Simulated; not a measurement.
# Ru4Gd4, PBE: a self-consistent calculation at fixed positions

Program: an electronic-structure code (development build), plane waves with its own PAW datasets. The cell is a known structure type with other elements put in, at an estimated volume. It was generated, and needn't be a real material.

## Input

Lengths are in Å, energies in eV and positions fractional. Keys for the starting density, mixing and convergence are left out.

```yaml
crystal:
  lattice:
    - [7.094321, 0.0, 0.0]
    - [0.0, 4.41464, 0.0]
    - [0.0, 0.0, 5.519786]
  atoms:
    - { symbol: Ru, position: [0.04, 0.25, 0.653] }
    - { symbol: Ru, position: [0.46, 0.75, 0.153] }
    - { symbol: Ru, position: [0.54, 0.25, 0.847] }
    - { symbol: Ru, position: [0.96, 0.75, 0.347] }
    - { symbol: Gd, position: [0.185, 0.25, 0.144] }
    - { symbol: Gd, position: [0.315, 0.75, 0.644] }
    - { symbol: Gd, position: [0.685, 0.25, 0.356] }
    - { symbol: Gd, position: [0.815, 0.75, 0.856] }
kpoints:
  mp_grid: { grid: [3, 4, 3], shift: [0.5, 0.5, 0.0] }
magnetization:
  spin_polarized: false
scf:
  occupations: { method: fermi_dirac, width: 0.0445 }
  lower_state_search: "off"
hamiltonian:
  pseudopotentials: { kind: paw }
  xc: pbe
basis:
  ecutwfc: 420
```

## Result

- Free energy: -60814.9425 eV per cell, -7601.8678 eV per atom (its zero depends on the PAW datasets)
- Energy extrapolated to zero smearing: -60814.5103 eV per cell
- Valence electrons: 136
- k-points at the start of the run: 8
- Spin: not polarised

Electrons near each atom are the smooth valence density's integral over a sphere (radii in Å: Ru 1.40, Gd 1.40). The spheres may overlap, only waves up to 11 Å⁻¹ are summed, and the values aren't ionic charges.

| Atom | Electrons |
|---|---|
| Ru 1 | 15.09 |
| Ru 2 | 15.09 |
| Ru 3 | 15.09 |
| Ru 4 | 15.09 |
| Gd 5 | 15.98 |
| Gd 6 | 15.98 |
| Gd 7 | 15.98 |
| Gd 8 | 15.98 |

Long-wave Fourier components of the smooth valence density, as its integral over the cell times exp(-iG·r), in electrons:

| h k l | d, Å | Re | Im |
|---|---|---|---|
| 1 0 1 | 4.356 | -14.4 | 0.00 |
| 1 0 -1 | 4.356 | -14.4 | 0.00 |
| 2 0 0 | 3.547 | 5.99 | 0.00 |
| 0 1 1 | 3.448 | -1.27 | 0.00 |
| 0 1 -1 | 3.448 | 1.27 | 0.00 |
| 1 1 1 | 3.101 | -18.9 | 0.00 |
| 1 1 -1 | 3.101 | -18.9 | 0.00 |
| 1 -1 1 | 3.101 | 18.9 | 0.00 |
| 1 -1 -1 | 3.101 | 18.9 | 0.00 |
| 2 0 1 | 2.984 | -8.84 | 0.00 |
| 2 0 -1 | 2.984 | 8.84 | 0.00 |
| 2 1 0 | 2.765 | -45.6 | 0.00 |
| 2 -1 0 | 2.765 | 45.6 | 0.00 |
| 0 0 2 | 2.760 | -21.5 | 0.00 |

This state isn't known to be the ground state.
